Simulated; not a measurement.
# Se4Y4F4, a composed functional: a self-consistent calculation at fixed positions

Program: an electronic-structure code (development build), plane waves with its own PAW datasets. The cell is strained, with displaced atoms. It was generated, and needn't be a real material.

## Input

Lengths are in Å, energies in eV and positions fractional. Keys for the starting density, mixing and convergence are left out.

```yaml
crystal:
  lattice:
    - [9.945825, 0.047055, 0.080014]
    - [0.029974, 6.257859, 0.032244]
    - [0.032936, 0.020836, 4.072519]
  atoms:
    - { symbol: Se, position: [0.426861, 0.232128, 0.238421] }
    - { symbol: Se, position: [0.566845, 0.766613, 0.731125] }
    - { symbol: Se, position: [0.913766, 0.268269, 0.257011] }
    - { symbol: Se, position: [0.077724, 0.731369, 0.757731] }
    - { symbol: "Y", position: [0.157838, 0.048537, 0.252717] }
    - { symbol: "Y", position: [0.832222, 0.973131, 0.746075] }
    - { symbol: "Y", position: [0.661733, 0.46827, 0.257988] }
    - { symbol: "Y", position: [0.334652, 0.541221, 0.722754] }
    - { symbol: F, position: [0.465715, 0.095188, 0.733798] }
    - { symbol: F, position: [0.529047, 0.897393, 0.255503] }
    - { symbol: F, position: [0.964799, 0.403512, 0.761164] }
    - { symbol: F, position: [0.035126, 0.583753, 0.24804] }
kpoints:
  mp_grid: { grid: [2, 3, 5], shift: [0.5, 0.5, 0.0] }
magnetization:
  spin_polarized: false
scf:
  occupations: { method: fermi_dirac }
  lower_state_search: "off"
hamiltonian:
  pseudopotentials: { kind: paw }
  xc:
    exchange: { pbe: { weight: 1.0, kappa: 0.767, mu: 0.142 } }
    correlation: lyp
basis:
  ecutwfc: 420
```

## Result

- Free energy: -40113.3892 eV per cell, -3342.7824 eV per atom (its zero depends on the PAW datasets)
- Energy extrapolated to zero smearing: -40113.3281 eV per cell
- Valence electrons: 136
- k-points at the start of the run: 15
- Spin: not polarised

Electrons near each atom are the smooth valence density's integral over a sphere (radii in Å: Se 1.40, Y 1.40, F 0.96). The spheres may overlap, only waves up to 11 Å⁻¹ are summed, and the values aren't ionic charges.

| Atom | Electrons |
|---|---|
| Se 1 | 15.09 |
| Se 2 | 15.14 |
| Se 3 | 15.15 |
| Se 4 | 15.07 |
| Y 5 | 8.81 |
| Y 6 | 8.81 |
| Y 7 | 8.86 |
| Y 8 | 8.86 |
| F 9 | 6.69 |
| F 10 | 6.69 |
| F 11 | 6.67 |
| F 12 | 6.67 |

Long-wave Fourier components of the smooth valence density, as its integral over the cell times exp(-iG·r), in electrons:

| h k l | d, Å | Re | Im |
|---|---|---|---|
| 1 0 0 | 9.944 | -1.06 | 0.15 |
| 0 1 0 | 6.257 | -0.75 | -0.86 |
| 1 1 0 | 5.319 | -8.03 | -1.26 |
| 1 -1 0 | 5.274 | -11.8 | 1.61 |
| 2 0 0 | 4.972 | 40.8 | 1.24 |
| 0 0 1 | 4.072 | -2.68 | -0.19 |
| 2 1 0 | 3.911 | 41.2 | 2.49 |
| 2 -1 0 | 3.875 | -40.8 | -1.24 |
| 1 0 1 | 3.790 | 3.86 | -0.75 |
| 1 0 -1 | 3.747 | 1.02 | -0.79 |
| 0 1 1 | 3.429 | -39.5 | -0.71 |
| 0 1 -1 | 3.397 | 39.2 | -1.93 |
| 3 0 0 | 3.315 | -5.52 | -1.44 |
| 1 1 1 | 3.260 | -17.4 | 2.54 |

This state isn't known to be the ground state.
